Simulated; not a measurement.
# Sr2GaTaO6, Hartree-Fock: a self-consistent calculation at fixed positions

Program: an electronic-structure code (development build), plane waves with its own PAW datasets. The cell is strained, with displaced atoms. It was generated, and needn't be a real material.

## Input

Lengths are in Å, energies in eV and positions fractional. Keys for the starting density, mixing and convergence are left out.

```yaml
crystal:
  lattice:
    - [0.003571, 5.589241, -0.042967]
    - [5.647654, 0.003571, 0.042949]
    - [2.795204, 2.826827, -3.968697]
  atoms:
    - { symbol: Sr, position: [0.734397, 0.266843, 0.511544] }
    - { symbol: Sr, position: [0.278284, 0.72995, 0.481118] }
    - { symbol: Ga, position: [0.033103, 0.99828, 0.981824] }
    - { symbol: Ta, position: [0.505397, 0.492412, 0.003692] }
    - { symbol: O, position: [0.293006, 0.236654, 0.463326] }
    - { symbol: O, position: [0.737887, 0.742003, 0.513313] }
    - { symbol: O, position: [0.211985, 0.264684, 0.977517] }
    - { symbol: O, position: [0.303798, 0.802427, 0.972094] }
    - { symbol: O, position: [0.693257, 0.669121, 0.078825] }
    - { symbol: O, position: [0.734249, 0.229449, 0.05511] }
kpoints:
  mp_grid: { grid: [2, 2, 3], shift: [0, 0, 0] }
magnetization:
  spin_polarized: false
scf:
  occupations: { method: fermi_dirac }
hamiltonian:
  pseudopotentials: { kind: paw }
  xc: hf
basis:
  ecutwfc: 420
```

## Result

The hybrid ran on the mesh above. Its free energy and density were then corrected to a 4×4×5 mesh, by adding the change that a PBE run showed between the two meshes.

- Free energy: -23924.3030 eV per cell, -2392.4303 eV per atom (its zero depends on the PAW datasets)
- Valence electrons: 82
- k-points at the start of the run: 8
- Spin: not polarised

Electrons near each atom are the smooth valence density's integral over a sphere (radii in Å: Sr 1.40, Ga 1.40, Ta 1.40, O 0.95). The spheres may overlap, only waves up to 11 Å⁻¹ are summed, and the values aren't ionic charges.

| Atom | Electrons |
|---|---|
| Sr 1 | 7.99 |
| Sr 2 | 7.98 |
| Ga 3 | 12.71 |
| Ta 4 | 12.21 |
| O 5 | 5.99 |
| O 6 | 5.90 |
| O 7 | 5.92 |
| O 8 | 5.92 |
| O 9 | 6.02 |
| O 10 | 5.89 |

Long-wave Fourier components of the smooth valence density, as its integral over the cell times exp(-iG·r), in electrons:

| h k l | d, Å | Re | Im |
|---|---|---|---|
| 0 1 0 | 4.635 | -0.47 | -1.30 |
| 1 0 1 | 4.603 | 5.65 | -0.31 |
| 0 1 1 | 4.568 | 2.34 | 0.85 |
| 1 0 0 | 4.537 | -5.35 | -1.54 |
| 1 1 1 | 3.975 | 16.5 | -7.03 |
| 1 -1 0 | 3.970 | 16.1 | -2.84 |
| 0 0 1 | 3.968 | 15.7 | -2.75 |
| 1 -1 1 | 2.837 | 13.0 | -0.71 |
| 0 2 1 | 2.824 | 14.3 | 4.20 |
| 1 1 2 | 2.809 | 13.8 | -5.55 |
| 1 1 0 | 2.808 | 14.5 | -7.51 |
| 2 0 1 | 2.794 | 14.7 | -5.44 |
| 1 -1 -1 | 2.776 | 13.6 | -0.03 |
| 1 -2 0 | 2.415 | 1.14 | -1.34 |

This state isn't known to be the ground state.
